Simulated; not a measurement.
# Re4Fe4Se8, PBE: a self-consistent calculation at fixed positions

Program: an electronic-structure code (development build), plane waves with its own PAW datasets. The cell is a known structure type with other elements put in, then strained and with its atoms displaced. It was generated, and needn't be a real material.

## Input

Lengths are in Å, energies in eV and positions fractional. Keys for the starting density, mixing and convergence are left out.

```yaml
crystal:
  lattice:
    - [5.363194, 0.030101, -0.006485]
    - [0.030101, 5.358358, -0.004876]
    - [-0.012958, -0.009743, 10.803756]
  atoms:
    - { symbol: Re, position: [0.00058, 0.005136, 0.003067] }
    - { symbol: Re, position: [0.986405, 0.993072, 0.494269] }
    - { symbol: Re, position: [0.995794, 0.015304, 0.240628] }
    - { symbol: Re, position: [0.990469, 0.998202, 0.747666] }
    - { symbol: Fe, position: [0.026299, 0.512065, 0.99716] }
    - { symbol: Fe, position: [0.500091, 0.000564, 0.990393] }
    - { symbol: Fe, position: [0.001719, 0.501033, 0.493512] }
    - { symbol: Fe, position: [0.479388, 0.998462, 0.500308] }
    - { symbol: Se, position: [0.250495, 0.264983, 0.12227] }
    - { symbol: Se, position: [0.2614, 0.773497, 0.878699] }
    - { symbol: Se, position: [0.744312, 0.732413, 0.127123] }
    - { symbol: Se, position: [0.735621, 0.248669, 0.878986] }
    - { symbol: Se, position: [0.221847, 0.747933, 0.367906] }
    - { symbol: Se, position: [0.27953, 0.247805, 0.63365] }
    - { symbol: Se, position: [0.754245, 0.258487, 0.378158] }
    - { symbol: Se, position: [0.734223, 0.741695, 0.614271] }
kpoints:
  mp_grid: { grid: [4, 4, 2], shift: [0.0, 0.0, 0.5] }
magnetization:
  spin_polarized: false
scf:
  occupations: { method: fermi_dirac }
  lower_state_search: "off"
hamiltonian:
  pseudopotentials: { kind: paw }
  xc: pbe
basis:
  ecutwfc: 420
```

## Result

- Free energy: -105142.6897 eV per cell, -6571.4181 eV per atom (its zero depends on the PAW datasets)
- Energy extrapolated to zero smearing: -105142.4291 eV per cell
- Valence electrons: 252
- k-points at the start of the run: 16
- Spin: not polarised

Electrons near each atom are the smooth valence density's integral over a sphere (radii in Å: Re 1.40, Fe 1.40, Se 1.40). The spheres may overlap, only waves up to 11 Å⁻¹ are summed, and the values aren't ionic charges.

| Atom | Electrons |
|---|---|
| Re 1 | 14.35 |
| Re 2 | 14.33 |
| Re 3 | 14.19 |
| Re 4 | 13.98 |
| Fe 5 | 16.10 |
| Fe 6 | 16.30 |
| Fe 7 | 16.16 |
| Fe 8 | 16.10 |
| Se 9 | 15.65 |
| Se 10 | 15.79 |
| Se 11 | 15.39 |
| Se 12 | 15.57 |
| Se 13 | 15.70 |
| Se 14 | 15.32 |
| Se 15 | 15.67 |
| Se 16 | 15.54 |

Long-wave Fourier components of the smooth valence density, as its integral over the cell times exp(-iG·r), in electrons:

| h k l | d, Å | Re | Im |
|---|---|---|---|
| 0 0 1 | 10.804 | 1.36 | -1.08 |
| 0 0 2 | 5.402 | 58.1 | 2.05 |
| 1 0 0 | 5.363 | 44.9 | -1.92 |
| 0 1 0 | 5.358 | 46.8 | 0.20 |
| 1 0 -1 | 4.808 | -1.44 | 4.02 |
| 0 1 -1 | 4.804 | 0.24 | -5.42 |
| 1 0 1 | 4.799 | -0.25 | -11.4 |
| 0 1 1 | 4.797 | 2.06 | 3.16 |
| 1 1 0 | 3.812 | -10.5 | 2.04 |
| 1 0 -2 | 3.810 | -0.18 | -3.40 |
| 0 1 -2 | 3.808 | 0.12 | -0.20 |
| 1 0 2 | 3.801 | -0.29 | 3.16 |
| 0 1 2 | 3.801 | -0.11 | 5.64 |
| 1 -1 0 | 3.769 | -11.0 | -3.89 |

This state isn't known to be the ground state.
